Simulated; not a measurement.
# Au, r2SCAN: a self-consistent calculation at fixed positions

Program: an electronic-structure code (development build), plane waves with its own PAW datasets. The cell matches entry 9011612 of the Crystallography Open Database, at 0.986 times its volume per atom.

## Input

Lengths are in Å, energies in eV and positions fractional. Keys for the starting density, mixing and convergence are left out.

```yaml
crystal:
  lattice:
    - [0.0, 2.02301677, 2.02301677]
    - [2.02301677, 0.0, 2.02301677]
    - [2.02301677, 2.02301677, 0.0]
  atoms:
    - { symbol: Au, position: [0.0, 0.0, 0.0] }
kpoints:
  mp_grid: { grid: [8, 8, 8], shift: [0.0, 0.0, 0.0] }
magnetization:
  spin_polarized: false
scf:
  occupations: { method: fermi_dirac }
  lower_state_search: "off"
hamiltonian:
  pseudopotentials: { kind: paw }
  xc: r2scan
basis:
  ecutwfc: 500
```

## Result

- Free energy: -13163.4441 eV per cell, -13163.4441 eV per atom (its zero depends on the PAW datasets)
- Energy extrapolated to zero smearing: -13163.4358 eV per cell
- Valence electrons: 19
- k-points at the start of the run: 29
- Spin: not polarised

Electrons near each atom are the smooth valence density's integral over a sphere (radii in Å: Au 1.40). The spheres may overlap, only waves up to 11 Å⁻¹ are summed, and the values aren't ionic charges.

| Atom | Electrons |
|---|---|
| Au 1 | 17.95 |

Long-wave Fourier components of the smooth valence density, as its integral over the cell times exp(-iG·r), in electrons:

| h k l | d, Å | Re | Im |
|---|---|---|---|
| 0 0 1 | 2.336 | 8.94 | 0.00 |
| 0 1 0 | 2.336 | 8.94 | 0.00 |
| 1 0 0 | 2.336 | 8.94 | 0.00 |
| 1 1 1 | 2.336 | 8.94 | 0.00 |
| 0 1 1 | 2.023 | 7.22 | 0.00 |
| 1 0 1 | 2.023 | 7.22 | 0.00 |
| 1 1 0 | 2.023 | 7.22 | 0.00 |
| 1 2 1 | 1.431 | 3.30 | 0.00 |
| 2 1 1 | 1.431 | 3.30 | 0.00 |
| 0 1 -1 | 1.431 | 3.30 | 0.00 |
| 1 0 -1 | 1.431 | 3.30 | 0.00 |
| 1 1 2 | 1.431 | 3.30 | 0.00 |
| 1 -1 0 | 1.431 | 3.30 | 0.00 |
| 0 1 2 | 1.220 | 1.83 | 0.00 |

This state isn't known to be the ground state.
